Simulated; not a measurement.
# YTaBa2O8La2F2, r2SCAN: a self-consistent calculation at fixed positions

Program: an electronic-structure code (development build), plane waves with its own PAW datasets. The cell is a stack of two films. It was generated, and needn't be a real material.

## Input

Lengths are in Å, energies in eV and positions fractional. Keys for the starting density, mixing and convergence are left out.

```yaml
crystal:
  lattice:
    - [6.022317, 0.037224, 0.048859]
    - [-0.037014, -5.597411, 0.10082]
    - [0.063117, -0.130978, 7.545868]
  atoms:
    - { symbol: "Y", position: [0.164018, 0.905325, 0.136662] }
    - { symbol: Ta, position: [0.660061, 0.406212, 0.135351] }
    - { symbol: Ba, position: [0.145661, 0.406902, 0.416751] }
    - { symbol: Ba, position: [0.663971, 0.903183, 0.421709] }
    - { symbol: O, position: [0.159948, 0.901985, 0.425318] }
    - { symbol: O, position: [0.905135, 0.162579, 0.138054] }
    - { symbol: O, position: [0.655014, 0.410965, 0.412764] }
    - { symbol: O, position: [0.419294, 0.627075, 0.136535] }
    - { symbol: O, position: [0.405838, 0.156773, 0.1289] }
    - { symbol: O, position: [0.901628, 0.634114, 0.133742] }
    - { symbol: La, position: [0.572265, 0.314452, 0.719622] }
    - { symbol: La, position: [0.026382, 0.815792, 0.718147] }
    - { symbol: O, position: [0.28337, 0.570315, 0.909026] }
    - { symbol: O, position: [0.293109, 0.060214, 0.897783] }
    - { symbol: F, position: [0.802099, 0.577759, 0.908934] }
    - { symbol: F, position: [0.808625, 0.07114, 0.909143] }
kpoints:
  mp_grid: { grid: [3, 3, 3], shift: [0.5, 0.5, 0.5] }
magnetization:
  spin_polarized: false
scf:
  occupations: { method: fermi_dirac }
  lower_state_search: "off"
hamiltonian:
  pseudopotentials: { kind: paw }
  xc: r2scan
basis:
  ecutwfc: 500
```

## Result

- Free energy: -44441.2150 eV per cell, -2777.5759 eV per atom (its zero depends on the PAW datasets)
- Energy extrapolated to zero smearing: -44441.1882 eV per cell
- Valence electrons: 128
- k-points at the start of the run: 14
- Spin: not polarised

Electrons near each atom are the smooth valence density's integral over a sphere (radii in Å: Y 1.40, Ta 1.40, Ba 1.40, O 0.95, La 1.40, F 0.96). The spheres may overlap, only waves up to 11 Å⁻¹ are summed, and the values aren't ionic charges.

| Atom | Electrons |
|---|---|
| Y 1 | 9.52 |
| Ta 2 | 11.77 |
| Ba 3 | 7.39 |
| Ba 4 | 7.41 |
| O 5 | 5.69 |
| O 6 | 5.74 |
| O 7 | 5.70 |
| O 8 | 5.74 |
| O 9 | 5.73 |
| O 10 | 5.80 |
| La 11 | 8.22 |
| La 12 | 8.31 |
| O 13 | 5.45 |
| O 14 | 5.60 |
| F 15 | 6.81 |
| F 16 | 6.72 |

Long-wave Fourier components of the smooth valence density, as its integral over the cell times exp(-iG·r), in electrons:

| h k l | d, Å | Re | Im |
|---|---|---|---|
| 0 0 1 | 7.542 | 22.5 | -15.1 |
| 1 0 0 | 6.021 | 1.73 | 5.67 |
| 0 1 0 | 5.595 | -2.81 | -1.17 |
| 1 0 1 | 4.745 | -0.57 | 4.06 |
| 1 0 -1 | 4.667 | 0.25 | -0.21 |
| 0 1 1 | 4.572 | -3.62 | 1.75 |
| 0 1 -1 | 4.419 | -0.14 | -4.68 |
| 1 -1 0 | 4.126 | 0.95 | -27.6 |
| 1 1 0 | 4.072 | 21.6 | 1.86 |
| 0 0 2 | 3.771 | 4.06 | -1.37 |
| 1 -1 -1 | 3.642 | 0.21 | -7.38 |
| 1 1 1 | 3.640 | -6.73 | -8.62 |
| 1 -1 1 | 3.597 | -0.88 | -5.27 |
| 1 1 -1 | 3.528 | 17.8 | -1.16 |

This state isn't known to be the ground state.
